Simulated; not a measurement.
# Bi4Pd4, PBE: a self-consistent calculation at fixed positions

Program: an electronic-structure code (development build), plane waves with its own PAW datasets. The cell is strained, with displaced atoms. It was generated, and needn't be a real material.

## Input

Lengths are in Å, energies in eV and positions fractional. Keys for the starting density, mixing and convergence are left out.

```yaml
crystal:
  lattice:
    - [6.364744, 3.728201, 0.079735]
    - [-2.117786, 3.721627, 0.018853]
    - [0.040948, 0.052924, 5.753604]
  atoms:
    - { symbol: Bi, position: [0.154386, 0.481077, 0.280415] }
    - { symbol: Bi, position: [0.659136, 0.97445, 0.263782] }
    - { symbol: Bi, position: [0.342952, 0.98117, 0.778563] }
    - { symbol: Bi, position: [0.826216, 0.494989, 0.758937] }
    - { symbol: Pd, position: [0.981156, 0.056423, 0.007616] }
    - { symbol: Pd, position: [0.507508, 0.503319, 0.009461] }
    - { symbol: Pd, position: [0.985708, 0.990618, 0.49347] }
    - { symbol: Pd, position: [0.495971, 0.502599, 0.477478] }
kpoints:
  mp_grid: { grid: [3, 4, 3], shift: [0.5, 0.5, 0.0] }
magnetization:
  spin_polarized: false
scf:
  occupations: { method: fermi_dirac }
  lower_state_search: "off"
hamiltonian:
  pseudopotentials: { kind: paw }
  xc: pbe
basis:
  ecutwfc: 420
```

## Result

- Free energy: -77479.6187 eV per cell, -9684.9523 eV per atom (its zero depends on the PAW datasets)
- Energy extrapolated to zero smearing: -77479.5721 eV per cell
- Valence electrons: 132
- k-points at the start of the run: 18
- Spin: not polarised

Electrons near each atom are the smooth valence density's integral over a sphere (radii in Å: Bi 1.40, Pd 1.40). The spheres may overlap, only waves up to 11 Å⁻¹ are summed, and the values aren't ionic charges.

| Atom | Electrons |
|---|---|
| Bi 1 | 12.85 |
| Bi 2 | 12.91 |
| Bi 3 | 12.80 |
| Bi 4 | 12.88 |
| Pd 5 | 17.36 |
| Pd 6 | 17.40 |
| Pd 7 | 17.37 |
| Pd 8 | 17.38 |

Long-wave Fourier components of the smooth valence density, as its integral over the cell times exp(-iG·r), in electrons:

| h k l | d, Å | Re | Im |
|---|---|---|---|
| 1 0 0 | 7.374 | -1.02 | 4.74 |
| 0 0 1 | 5.752 | -0.39 | -4.54 |
| 1 0 1 | 4.584 | -1.90 | 1.89 |
| 1 0 -1 | 4.489 | -1.33 | 0.75 |
| 0 1 0 | 4.282 | -1.05 | -2.27 |
| 1 1 0 | 3.723 | 32.1 | -4.85 |
| 2 0 0 | 3.687 | 36.3 | 3.97 |
| 1 -1 0 | 3.683 | 33.0 | 8.33 |
| 0 1 1 | 3.449 | 0.61 | -3.73 |
| 0 1 -1 | 3.421 | 1.62 | -6.10 |
| 1 1 1 | 3.152 | 27.4 | -8.91 |
| 2 0 1 | 3.135 | -29.0 | -2.29 |
| 1 -1 1 | 3.106 | 26.7 | -4.80 |
| 1 1 -1 | 3.100 | -25.9 | -9.00 |

This state isn't known to be the ground state.
